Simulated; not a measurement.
# Co2C2Pr2, PBE: a self-consistent calculation at fixed positions

Program: an electronic-structure code (development build), plane waves with its own PAW datasets. The cell is a known structure type with other elements put in, then strained and with its atoms displaced. It was generated, and needn't be a real material.

## Input

Lengths are in Å, energies in eV and positions fractional. Keys for the starting density, mixing and convergence are left out.

```yaml
crystal:
  lattice:
    - [3.972779, -0.001749, -0.079128]
    - [-0.001749, 3.933586, -0.067031]
    - [-0.130754, -0.110765, 6.611971]
  atoms:
    - { symbol: Co, position: [0.991056, 0.025484, 0.997891] }
    - { symbol: Co, position: [0.512089, 0.487389, 0.006592] }
    - { symbol: C, position: [0.996266, 0.503493, 0.833789] }
    - { symbol: C, position: [0.502799, 0.005044, 0.173091] }
    - { symbol: Pr, position: [0.015689, 0.501419, 0.321288] }
    - { symbol: Pr, position: [0.496223, 0.005064, 0.673164] }
kpoints:
  mp_grid: { grid: [5, 5, 3], shift: [0.0, 0.5, 0.5] }
magnetization:
  spin_polarized: false
scf:
  occupations: { method: fermi_dirac }
  lower_state_search: "off"
hamiltonian:
  pseudopotentials: { kind: paw }
  xc: pbe
basis:
  ecutwfc: 420
```

## Result

- Free energy: -24620.3932 eV per cell, -4103.3989 eV per atom (its zero depends on the PAW datasets)
- Energy extrapolated to zero smearing: -24619.9637 eV per cell
- Valence electrons: 68
- k-points at the start of the run: 38
- Spin: not polarised

Electrons near each atom are the smooth valence density's integral over a sphere (radii in Å: Co 1.39, C 1.06, Pr 1.40). The spheres may overlap, only waves up to 11 Å⁻¹ are summed, and the values aren't ionic charges.

| Atom | Electrons |
|---|---|
| Co 1 | 16.72 |
| Co 2 | 16.71 |
| C 3 | 3.40 |
| C 4 | 3.40 |
| Pr 5 | 10.47 |
| Pr 6 | 10.45 |

Long-wave Fourier components of the smooth valence density, as its integral over the cell times exp(-iG·r), in electrons:

| h k l | d, Å | Re | Im |
|---|---|---|---|
| 0 0 1 | 6.605 | 25.7 | -0.69 |
| 1 0 0 | 3.970 | -0.01 | 1.07 |
| 0 1 0 | 3.932 | -0.15 | -3.61 |
| 1 0 -1 | 3.464 | 0.80 | 8.75 |
| 0 1 -1 | 3.430 | -0.53 | -11.1 |
| 1 0 1 | 3.345 | -0.08 | -4.06 |
| 0 1 1 | 3.329 | -0.33 | 4.53 |
| 0 0 2 | 3.303 | 15.7 | -0.89 |
| 1 -1 0 | 2.796 | 9.59 | 0.77 |
| 1 1 0 | 2.791 | 9.99 | -0.55 |
| 1 1 -1 | 2.620 | 25.0 | -1.11 |
| 1 0 -2 | 2.590 | -0.34 | -9.58 |
| 1 -1 -1 | 2.579 | 24.3 | 0.82 |
| 0 1 -2 | 2.572 | 0.29 | 6.08 |

This state isn't known to be the ground state.
